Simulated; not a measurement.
# Te2Rb4O6, a composed functional: a self-consistent calculation at fixed positions

Program: an electronic-structure code (development build), plane waves with its own PAW datasets. The cell is a slab in vacuum. It was generated, and needn't be a real material.

## Input

Lengths are in Å, energies in eV and positions fractional. Keys for the starting density, mixing and convergence are left out.

```yaml
crystal:
  lattice:
    - [6.547158, 0.0, 0.0]
    - [0.017597, -7.410642, 0.0]
    - [0.0, 0.0, 13.226701]
  atoms:
    - { symbol: Te, position: [0.159179, 0.647798, 0.172695] }
    - { symbol: Te, position: [0.605166, 0.366337, 0.020467] }
    - { symbol: Rb, position: [0.615168, 0.879858, 0.026073] }
    - { symbol: Rb, position: [0.12385, 0.103902, 0.183451] }
    - { symbol: O, position: [0.631151, 0.556709, 0.119709] }
    - { symbol: O, position: [0.135156, 0.465361, 0.083369] }
    - { symbol: Rb, position: [0.628578, 0.471659, 0.325487] }
    - { symbol: Rb, position: [0.640667, 0.001159, 0.31516] }
    - { symbol: O, position: [0.927122, 0.782496, 0.227108] }
    - { symbol: O, position: [0.898948, 0.186514, 0.390032] }
    - { symbol: O, position: [0.363712, 0.199786, 0.39513] }
    - { symbol: O, position: [0.35265, 0.76455, 0.237038] }
kpoints:
  mp_grid: { grid: [3, 3, 1], shift: [0.0, 0.0, 0.0] }
magnetization:
  spin_polarized: false
scf:
  occupations: { method: fermi_dirac }
  lower_state_search: "off"
hamiltonian:
  pseudopotentials: { kind: paw }
  xc: { exchange: { b88: 0.79, rpbe: 0.21 }, correlation: pbe }
basis:
  ecutwfc: 420
```

## Result

- Free energy: -30514.2833 eV per cell, -2542.8569 eV per atom (its zero depends on the PAW datasets)
- Energy extrapolated to zero smearing: -30513.9770 eV per cell
- Valence electrons: 104
- k-points at the start of the run: 5
- Spin: not polarised

Electrons near each atom are the smooth valence density's integral over a sphere (radii in Å: Te 1.40, Rb 1.40, O 0.95). The spheres may overlap, only waves up to 11 Å⁻¹ are summed, and the values aren't ionic charges.

| Atom | Electrons |
|---|---|
| Te 1 | 15.10 |
| Te 2 | 14.17 |
| Rb 3 | 7.46 |
| Rb 4 | 7.47 |
| O 5 | 5.58 |
| O 6 | 5.63 |
| Rb 7 | 7.48 |
| Rb 8 | 7.55 |
| O 9 | 5.58 |
| O 10 | 5.31 |
| O 11 | 5.29 |
| O 12 | 5.73 |

Long-wave Fourier components of the smooth valence density, as its integral over the cell times exp(-iG·r), in electrons:

| h k l | d, Å | Re | Im |
|---|---|---|---|
| 0 0 1 | 13.227 | 28.3 | -66.5 |
| 0 1 0 | 7.411 | -11.9 | 0.76 |
| 0 0 2 | 6.613 | -6.83 | -13.5 |
| 1 0 0 | 6.547 | -11.0 | 4.54 |
| 0 1 1 | 6.465 | -7.94 | 12.9 |
| 0 1 -1 | 6.465 | -26.5 | 4.68 |
| 1 0 1 | 5.868 | -11.1 | -0.38 |
| 1 0 -1 | 5.868 | -1.44 | 3.25 |
| 0 1 2 | 4.934 | 11.3 | -5.37 |
| 0 1 -2 | 4.934 | -26.5 | -36.7 |
| 1 1 0 | 4.912 | 12.6 | 7.66 |
| 1 -1 0 | 4.901 | -3.72 | -5.24 |
| 1 0 2 | 4.653 | -29.5 | 3.26 |
| 1 0 -2 | 4.653 | -1.03 | 24.1 |

This state isn't known to be the ground state.
